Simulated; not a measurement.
# O3BaCr, HSE06: a self-consistent calculation at fixed positions

Program: an electronic-structure code (development build), plane waves with its own PAW datasets. The cell is a known structure type with other elements put in, at an estimated volume. It was generated, and needn't be a real material.

## Input

Lengths are in Å, energies in eV and positions fractional. Keys for the starting density, mixing and convergence are left out.

```yaml
crystal:
  lattice:
    - [4.1637967, 0.0, 0.0]
    - [0.0, 4.1637967, 0.0]
    - [0.0, 0.0, 4.1637967]
  atoms:
    - { symbol: O, position: [0.0, 0.5, 0.5] }
    - { symbol: O, position: [0.5, 0.0, 0.5] }
    - { symbol: O, position: [0.5, 0.5, 0.0] }
    - { symbol: Ba, position: [0.0, 0.0, 0.0] }
    - { symbol: Cr, position: [0.5, 0.5, 0.5], spin: 3.0 }
kpoints:
  mp_grid: { grid: [4, 4, 4], shift: [0, 0, 0] }
magnetization:
  spin_polarized: true
scf:
  occupations: { method: gaussian, width: 0.0962 }
hamiltonian:
  pseudopotentials: { kind: paw }
  xc: hse06
basis:
  ecutwfc: 420
```

## Result

- Free energy: -11035.4006 eV per cell, -2207.0801 eV per atom (its zero depends on the PAW datasets)
- Energy extrapolated to zero smearing: -11035.3999 eV per cell
- Valence electrons: 42
- k-points at the start of the run: 10
- Spin: collinear
- Total spin moment of the cell: about 2.0 μB

Electrons near each atom are the smooth valence density's integral over a sphere (radii in Å: O 0.95, Ba 1.40, Cr 1.40). The spheres may overlap, only waves up to 11 Å⁻¹ are summed, and the values aren't ionic charges. The spin moments are the program's own, from other spheres that don't overlap.

| Atom | Electrons | Spin moment, μB |
|---|---|---|
| O 1 | 5.61 | -0.12 |
| O 2 | 5.61 | -0.12 |
| O 3 | 5.61 | -0.12 |
| Ba 4 | 7.34 | 0.00 |
| Cr 5 | 13.25 | 2.09 |

Long-wave Fourier components of the smooth valence density, as the integral over the cell of the density times exp(-iG·r), in electrons:

| h k l | d, Å | Re | Im |
|---|---|---|---|
| 0 0 1 | 4.164 | -10.6 | 0.00 |
| 0 1 0 | 4.164 | -10.6 | 0.00 |
| 1 0 0 | 4.164 | -10.6 | 0.00 |
| 0 1 1 | 2.944 | 7.77 | 0.00 |
| 0 1 -1 | 2.944 | 7.84 | 0.00 |
| 1 0 1 | 2.944 | 7.84 | 0.00 |
| 1 0 -1 | 2.944 | 7.77 | 0.00 |
| 1 1 0 | 2.944 | 7.77 | 0.00 |
| 1 -1 0 | 2.944 | 7.84 | 0.00 |
| 1 1 1 | 2.404 | 5.55 | 0.00 |
| 1 1 -1 | 2.404 | 5.55 | 0.00 |
| 1 -1 1 | 2.404 | 5.58 | 0.00 |
| 1 -1 -1 | 2.404 | 5.55 | 0.00 |
| 0 0 2 | 2.082 | 17.4 | 0.00 |

This state isn't known to be the ground state. A hybrid can settle in a wrong state on a partly filled d or f shell, so these values are doubtful.
